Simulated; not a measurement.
# SO4Zn, r2SCAN: a self-consistent calculation at fixed positions

Program: an electronic-structure code (development build), plane waves with its own PAW datasets. The cell is disordered. It was generated, and needn't be a real material.

## Input

Lengths are in Å, energies in eV and positions fractional. Keys for the starting density, mixing and convergence are left out.

```yaml
crystal:
  lattice:
    - [4.792921, 0.213528, 0.632556]
    - [0.600369, 3.618329, -1.023736]
    - [-0.033969, 0.550128, 5.456683]
  atoms:
    - { symbol: S, position: [0.810576, 0.04177, 0.334225] }
    - { symbol: O, position: [0.550282, 0.55989, 0.691949] }
    - { symbol: O, position: [0.800738, 0.480705, 0.004208] }
    - { symbol: O, position: [0.073884, 0.713356, 0.7329] }
    - { symbol: O, position: [0.249902, 0.12673, 0.540541] }
    - { symbol: Zn, position: [0.336026, 0.1761, 0.033764] }
kpoints:
  mp_grid: { grid: [4, 5, 4], shift: [0.5, 0.5, 0.5] }
magnetization:
  spin_polarized: false
scf:
  occupations: { method: fermi_dirac, width: 0.0672 }
  lower_state_search: "off"
hamiltonian:
  pseudopotentials: { kind: paw }
  xc: r2scan
basis:
  ecutwfc: 500
```

## Result

- Free energy: -6484.9767 eV per cell, -1080.8295 eV per atom (its zero depends on the PAW datasets)
- Energy extrapolated to zero smearing: -6484.9366 eV per cell
- Valence electrons: 42
- k-points at the start of the run: 40
- Spin: not polarised

Electrons near each atom are the smooth valence density's integral over a sphere (radii in Å: S 1.32, O 0.95, Zn 1.40). The spheres may overlap, only waves up to 11 Å⁻¹ are summed, and the values aren't ionic charges.

| Atom | Electrons |
|---|---|
| S 1 | 4.61 |
| O 2 | 5.17 |
| O 3 | 5.20 |
| O 4 | 5.12 |
| O 5 | 5.16 |
| Zn 6 | 10.42 |

Long-wave Fourier components of the smooth valence density, as the integral over the cell of the density times exp(-iG·r), in electrons:

| h k l | d, Å | Re | Im |
|---|---|---|---|
| 0 0 1 | 5.331 | 5.41 | 5.75 |
| 1 0 0 | 4.712 | -2.22 | -5.60 |
| 1 0 1 | 3.852 | 0.67 | -0.35 |
| 0 1 0 | 3.683 | 0.23 | -6.57 |
| 0 1 -1 | 3.357 | 3.90 | 1.53 |
| 1 0 -1 | 3.278 | -4.93 | -0.09 |
| 1 1 0 | 3.212 | -6.55 | -3.31 |
| 1 1 -1 | 2.831 | -8.24 | -4.83 |
| 0 1 1 | 2.783 | -9.43 | -11.5 |
| 1 1 1 | 2.678 | -6.77 | 2.79 |
| 1 -1 0 | 2.667 | 7.02 | -13.8 |
| 0 0 2 | 2.666 | 6.81 | -7.12 |
| 1 -1 1 | 2.646 | 1.97 | -7.16 |
| 1 0 2 | 2.499 | -8.19 | -1.89 |

This state isn't known to be the ground state.
